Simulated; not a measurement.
# SbKAs6Li6, PBE: a self-consistent calculation at fixed positions

Program: an electronic-structure code (development build), plane waves with its own PAW datasets. The cell is a known structure type with other elements put in, then strained and with its atoms displaced. It was generated, and needn't be a real material.

## Input

Lengths are in Å, energies in eV and positions fractional. Keys for the starting density, mixing and convergence are left out.

```yaml
crystal:
  lattice:
    - [5.036616, 2.797063, 2.735931]
    - [-4.746664, 2.55983, 2.471153]
    - [-0.060474, -5.415495, 2.6621]
  atoms:
    - { symbol: Sb, position: [0.001675, 0.007764, 0.998865] }
    - { symbol: K, position: [0.514798, 0.505028, 0.50378] }
    - { symbol: As, position: [0.279293, 0.902311, 0.276461] }
    - { symbol: As, position: [0.277693, 0.273708, 0.915379] }
    - { symbol: As, position: [0.91598, 0.281317, 0.283842] }
    - { symbol: As, position: [0.726791, 0.089138, 0.72098] }
    - { symbol: As, position: [0.082293, 0.710431, 0.711855] }
    - { symbol: As, position: [0.724442, 0.715964, 0.093099] }
    - { symbol: Li, position: [0.655033, 0.34825, 0.997401] }
    - { symbol: Li, position: [0.001532, 0.656238, 0.347549] }
    - { symbol: Li, position: [0.341665, 0.001733, 0.656471] }
    - { symbol: Li, position: [0.348424, 0.652298, 0.999507] }
    - { symbol: Li, position: [0.000795, 0.35053, 0.653749] }
    - { symbol: Li, position: [0.661315, 0.992722, 0.350838] }
kpoints:
  mp_grid: { grid: [3, 3, 3], shift: [0.0, 0.0, 0.0] }
magnetization:
  spin_polarized: false
scf:
  occupations: { method: fermi_dirac }
  lower_state_search: "off"
hamiltonian:
  pseudopotentials: { kind: paw }
  xc: pbe
basis:
  ecutwfc: 420
```

## Result

- Free energy: -38379.2259 eV per cell, -2741.3733 eV per atom (its zero depends on the PAW datasets)
- Energy extrapolated to zero smearing: -38379.1218 eV per cell
- Valence electrons: 132
- k-points at the start of the run: 14
- Spin: not polarised

Electrons near each atom are the smooth valence density's integral over a sphere (radii in Å: Sb 1.40, K 1.40, As 1.40, Li 1.40). The spheres may overlap, only waves up to 11 Å⁻¹ are summed, and the values aren't ionic charges.

| Atom | Electrons |
|---|---|
| Sb 1 | 13.94 |
| K 2 | 7.90 |
| As 3 | 14.33 |
| As 4 | 14.53 |
| As 5 | 14.43 |
| As 6 | 14.41 |
| As 7 | 14.41 |
| As 8 | 14.44 |
| Li 9 | 3.97 |
| Li 10 | 4.25 |
| Li 11 | 3.91 |
| Li 12 | 3.91 |
| Li 13 | 4.28 |
| Li 14 | 3.99 |

Long-wave Fourier components of the smooth valence density, as its integral over the cell times exp(-iG·r), in electrons:

| h k l | d, Å | Re | Im |
|---|---|---|---|
| 1 0 0 | 5.907 | 19.0 | 0.83 |
| 0 0 1 | 5.684 | 16.3 | -0.32 |
| 0 1 0 | 5.514 | 15.7 | 0.07 |
| 1 -1 0 | 4.881 | 2.59 | 0.23 |
| 1 0 -1 | 4.822 | 2.55 | -1.54 |
| 0 1 -1 | 4.622 | 1.92 | -1.77 |
| 1 -1 1 | 3.713 | 30.9 | -0.14 |
| 1 -1 -1 | 3.692 | 30.9 | -0.17 |
| 1 0 1 | 3.622 | 9.12 | -0.75 |
| 1 1 -1 | 3.571 | 29.5 | -0.57 |
| 0 1 1 | 3.517 | 12.2 | -1.28 |
| 1 1 0 | 3.511 | 9.74 | -1.56 |
| 2 -1 0 | 3.038 | -31.2 | 2.24 |
| 2 0 -1 | 2.983 | -30.9 | 0.69 |

This state isn't known to be the ground state.
